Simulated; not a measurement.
# SiBeO4, a composed functional: a self-consistent calculation at fixed positions

Program: an electronic-structure code (development build), plane waves with its own PAW datasets. The cell is a known structure type with other elements put in, at an estimated volume. It was generated, and needn't be a real material.

## Input

Lengths are in Å, energies in eV and positions fractional. Keys for the starting density, mixing and convergence are left out.

```yaml
crystal:
  lattice:
    - [0.0, 4.295003, 0.0]
    - [4.295003, 0.0, 0.0]
    - [2.147501, 2.147501, -3.300169]
  atoms:
    - { symbol: Si, position: [0.0, 0.0, 0.0] }
    - { symbol: Be, position: [0.75, 0.25, 0.5] }
    - { symbol: O, position: [0.364, 0.002, 0.74] }
    - { symbol: O, position: [0.998, 0.104, 0.26] }
    - { symbol: O, position: [0.896, 0.258, 0.74] }
    - { symbol: O, position: [0.742, 0.636, 0.26] }
kpoints:
  mp_grid: { grid: [5, 5, 5], shift: [0.0, 0.0, 0.5] }
magnetization:
  spin_polarized: false
scf:
  occupations: { method: fermi_dirac }
  lower_state_search: "off"
hamiltonian:
  pseudopotentials: { kind: paw }
  xc: { exchange: rpbe, correlation: lda }
basis:
  ecutwfc: 420
```

## Result

- Free energy: -3054.3901 eV per cell, -509.0650 eV per atom (its zero depends on the PAW datasets)
- Energy extrapolated to zero smearing: -3054.2531 eV per cell
- Valence electrons: 30
- k-points at the start of the run: 21
- Spin: not polarised

Electrons near each atom are the smooth valence density's integral over a sphere (radii in Å: Si 1.40, Be 1.31, O 0.95). The spheres may overlap, only waves up to 11 Å⁻¹ are summed, and the values aren't ionic charges.

| Atom | Electrons |
|---|---|
| Si 1 | 11.54 |
| Be 2 | 6.73 |
| O 3 | 6.00 |
| O 4 | 6.00 |
| O 5 | 6.00 |
| O 6 | 6.00 |

Long-wave Fourier components of the smooth valence density, as its integral over the cell times exp(-iG·r), in electrons:

| h k l | d, Å | Re | Im |
|---|---|---|---|
| 0 1 1 | 3.600 | 6.90 | 5.06 |
| 1 0 1 | 3.600 | 6.90 | -5.06 |
| 0 1 0 | 3.600 | 6.90 | -5.06 |
| 1 0 0 | 3.600 | 6.90 | 5.06 |
| 0 0 1 | 3.300 | -0.62 | 0.00 |
| 1 1 1 | 3.037 | 1.76 | 0.00 |
| 1 -1 0 | 3.037 | 1.76 | 0.00 |
| 1 1 2 | 2.235 | 0.58 | 10.2 |
| 1 1 0 | 2.235 | 0.58 | -10.2 |
| 1 -1 1 | 2.235 | 0.58 | -10.2 |
| 1 -1 -1 | 2.235 | 0.58 | 10.2 |
| 0 2 1 | 2.147 | -6.33 | 0.00 |
| 2 0 1 | 2.147 | -6.33 | 0.00 |
| 0 1 2 | 1.958 | -3.57 | 2.18 |

This state isn't known to be the ground state.
